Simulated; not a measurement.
# S8Cu4Bi2Ta2, r2SCAN: a self-consistent calculation at fixed positions

Program: an electronic-structure code (development build), plane waves with its own PAW datasets. The cell is a known structure type with other elements put in, at an estimated volume. It was generated, and needn't be a real material.

## Input

Lengths are in Å, energies in eV and positions fractional. Keys for the starting density, mixing and convergence are left out.

```yaml
crystal:
  lattice:
    - [5.633278, 0.0, 0.0]
    - [2.816639, -9.226621, 0.0]
    - [0.0, 0.0, -7.534496]
  atoms:
    - { symbol: S, position: [0.862, 0.78, 0.0018] }
    - { symbol: S, position: [0.862, 0.78, 0.4982] }
    - { symbol: S, position: [0.642, 0.22, 0.9982] }
    - { symbol: S, position: [0.642, 0.22, 0.5018] }
    - { symbol: S, position: [0.458, 0.588, 0.75] }
    - { symbol: S, position: [0.046, 0.412, 0.25] }
    - { symbol: S, position: [0.269, 0.992, 0.75] }
    - { symbol: S, position: [0.261, 0.008, 0.25] }
    - { symbol: Cu, position: [0.1096, 0.7828, 0.75] }
    - { symbol: Cu, position: [0.8924, 0.2172, 0.25] }
    - { symbol: Cu, position: [0.534, 0.0, 0.0] }
    - { symbol: Cu, position: [0.534, 0.0, 0.5] }
    - { symbol: Bi, position: [0.0762, 0.3636, 0.75] }
    - { symbol: Bi, position: [0.4398, 0.6364, 0.25] }
    - { symbol: Ta, position: [0.6124, 0.7732, 0.75] }
    - { symbol: Ta, position: [0.3856, 0.2268, 0.25] }
kpoints:
  mp_grid: { grid: [4, 2, 3], shift: [0.5, 0.0, 0.5] }
magnetization:
  spin_polarized: false
scf:
  occupations: { method: fermi_dirac }
  lower_state_search: "off"
hamiltonian:
  pseudopotentials: { kind: paw }
  xc: r2scan
basis:
  ecutwfc: 500
```

## Result

- Free energy: -78487.6697 eV per cell, -4905.4794 eV per atom (its zero depends on the PAW datasets)
- Energy extrapolated to zero smearing: -78487.4784 eV per cell
- Valence electrons: 180
- k-points at the start of the run: 8
- Spin: not polarised

Electrons near each atom are the smooth valence density's integral over a sphere (radii in Å: S 1.32, Cu 1.40, Bi 1.40, Ta 1.40). The spheres may overlap, only waves up to 11 Å⁻¹ are summed, and the values aren't ionic charges.

| Atom | Electrons |
|---|---|
| S 1 | 5.37 |
| S 2 | 5.37 |
| S 3 | 5.37 |
| S 4 | 5.37 |
| S 5 | 5.46 |
| S 6 | 5.46 |
| S 7 | 5.39 |
| S 8 | 5.39 |
| Cu 9 | 18.71 |
| Cu 10 | 18.71 |
| Cu 11 | 18.63 |
| Cu 12 | 18.63 |
| Bi 13 | 12.52 |
| Bi 14 | 12.52 |
| Ta 15 | 11.41 |
| Ta 16 | 11.41 |

Long-wave Fourier components of the smooth valence density, as its integral over the cell times exp(-iG·r), in electrons:

| h k l | d, Å | Re | Im |
|---|---|---|---|
| 0 1 0 | 9.227 | 35.5 | 0.00 |
| 0 1 1 | 5.836 | -42.0 | 0.00 |
| 0 1 -1 | 5.836 | 42.0 | 0.00 |
| 1 0 0 | 5.388 | -23.5 | -0.15 |
| 1 1 0 | 5.388 | -23.5 | -0.14 |
| 0 2 0 | 4.613 | -21.7 | 0.00 |
| 1 0 1 | 4.383 | 9.87 | 10.9 |
| 1 0 -1 | 4.383 | -9.87 | -10.9 |
| 1 1 1 | 4.383 | -9.87 | -10.9 |
| 1 1 -1 | 4.383 | 9.87 | 10.9 |
| 1 2 0 | 4.154 | -37.1 | 17.2 |
| 1 -1 0 | 4.154 | -37.1 | 17.2 |
| 0 2 1 | 3.934 | -31.2 | 0.00 |
| 0 2 -1 | 3.934 | 31.2 | 0.00 |

This state isn't known to be the ground state.
